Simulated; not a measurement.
# CsTe, r2SCAN: a self-consistent calculation at fixed positions

Program: an electronic-structure code (development build), plane waves with its own PAW datasets. The cell is a known structure type with other elements put in, at an estimated volume. It was generated, and needn't be a real material.

## Input

Lengths are in Å, energies in eV and positions fractional. Keys for the starting density, mixing and convergence are left out.

```yaml
crystal:
  lattice:
    - [0.0, 3.527904, 3.527904]
    - [3.527904, 0.0, 3.527904]
    - [3.527904, 3.527904, 0.0]
  atoms:
    - { symbol: Cs, position: [0.0, 0.0, 0.0] }
    - { symbol: Te, position: [0.5, 0.5, 0.5] }
kpoints:
  mp_grid: { grid: [5, 5, 5], shift: [0.0, 0.0, 0.0] }
magnetization:
  spin_polarized: false
scf:
  occupations: { method: fermi_dirac }
  lower_state_search: "off"
hamiltonian:
  pseudopotentials: { kind: paw }
  xc: r2scan
basis:
  ecutwfc: 500
```

## Result

- Free energy: -12681.5387 eV per cell, -6340.7694 eV per atom (its zero depends on the PAW datasets)
- Energy extrapolated to zero smearing: -12681.4649 eV per cell
- Valence electrons: 25
- k-points at the start of the run: 10
- Spin: not polarised

Electrons near each atom are the smooth valence density's integral over a sphere (radii in Å: Cs 1.40, Te 1.40). The spheres may overlap, only waves up to 11 Å⁻¹ are summed, and the values aren't ionic charges.

| Atom | Electrons |
|---|---|
| Cs 1 | 6.72 |
| Te 2 | 14.08 |

Long-wave Fourier components of the smooth valence density, as the integral over the cell of the density times exp(-iG·r), in electrons:

| h k l | d, Å | Re | Im |
|---|---|---|---|
| 0 1 0 | 4.074 | -6.97 | 0.00 |
| 1 0 0 | 4.074 | -6.97 | 0.00 |
| 0 0 1 | 4.074 | -6.97 | 0.00 |
| 1 1 1 | 4.074 | -6.97 | 0.00 |
| 1 1 0 | 3.528 | 14.7 | 0.00 |
| 0 1 1 | 3.528 | 14.7 | 0.00 |
| 1 0 1 | 3.528 | 14.7 | 0.00 |
| 1 2 1 | 2.495 | 9.62 | 0.00 |
| 1 -1 0 | 2.495 | 9.62 | 0.00 |
| 2 1 1 | 2.495 | 9.62 | 0.00 |
| 0 1 -1 | 2.495 | 9.62 | 0.00 |
| 1 0 -1 | 2.495 | 9.62 | 0.00 |
| 1 1 2 | 2.495 | 9.62 | 0.00 |
| 0 2 1 | 2.127 | -5.51 | 0.00 |

This state isn't known to be the ground state.
